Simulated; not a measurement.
# Si2HoSb2, a composed functional: a self-consistent calculation at fixed positions

Program: an electronic-structure code (development build), plane waves with its own PAW datasets. The cell is a known structure type with other elements put in, then strained and with its atoms displaced. It was generated, and needn't be a real material.

## Input

Lengths are in Å, energies in eV and positions fractional. Keys for the starting density, mixing and convergence are left out.

```yaml
crystal:
  lattice:
    - [0.024448, 4.258771, -0.06174]
    - [4.53872, 0.024448, 0.006994]
    - [2.272058, 2.225705, -6.070488]
  atoms:
    - { symbol: Si, position: [0.395381, 0.385792, 0.249405] }
    - { symbol: Si, position: [0.532728, 0.611259, 0.774031] }
    - { symbol: Ho, position: [0.901418, 0.95485, 0.042312] }
    - { symbol: Sb, position: [0.750462, 0.280235, 0.526821] }
    - { symbol: Sb, position: [0.282926, 0.711024, 0.514889] }
kpoints:
  mp_grid: { grid: [5, 4, 3], shift: [0.5, 0.0, 0.5] }
magnetization:
  spin_polarized: false
scf:
  occupations: { method: fermi_dirac, width: 0.0905 }
  lower_state_search: "off"
hamiltonian:
  pseudopotentials: { kind: paw }
  xc: { exchange: { rpbe: 0.22, pbe: 0.78 }, correlation: lda }
basis:
  ecutwfc: 420
```

## Result

- Free energy: -25784.1643 eV per cell, -5156.8329 eV per atom (its zero depends on the PAW datasets)
- Energy extrapolated to zero smearing: -25783.8519 eV per cell
- Valence electrons: 59
- k-points at the start of the run: 31
- Spin: not polarised

Electrons near each atom are the smooth valence density's integral over a sphere (radii in Å: Si 1.40, Ho 1.40, Sb 1.40). The spheres may overlap, only waves up to 11 Å⁻¹ are summed, and the values aren't ionic charges.

| Atom | Electrons |
|---|---|
| Si 1 | 3.34 |
| Si 2 | 3.52 |
| Ho 3 | 18.93 |
| Sb 4 | 13.33 |
| Sb 5 | 13.47 |

Long-wave Fourier components of the smooth valence density, as its integral over the cell times exp(-iG·r), in electrons:

| h k l | d, Å | Re | Im |
|---|---|---|---|
| 0 0 1 | 6.041 | -7.28 | -1.52 |
| 0 1 0 | 4.253 | 7.52 | 4.48 |
| 0 1 1 | 4.244 | 18.9 | -0.10 |
| 1 0 1 | 4.052 | 14.5 | 4.98 |
| 1 0 0 | 3.980 | 7.15 | 8.71 |
| 1 1 1 | 3.123 | -4.33 | 12.5 |
| 1 -1 0 | 3.088 | -1.84 | 7.39 |
| 0 0 2 | 3.021 | 26.8 | -11.3 |
| 0 1 -1 | 3.017 | 16.1 | 7.77 |
| 0 1 2 | 3.007 | 9.73 | -2.36 |
| 1 0 2 | 2.968 | 15.0 | 1.48 |
| 1 0 -1 | 2.885 | 11.4 | 10.5 |
| 1 1 2 | 2.795 | 27.1 | -0.81 |
| 1 -1 1 | 2.775 | 28.0 | -3.30 |

This state isn't known to be the ground state.
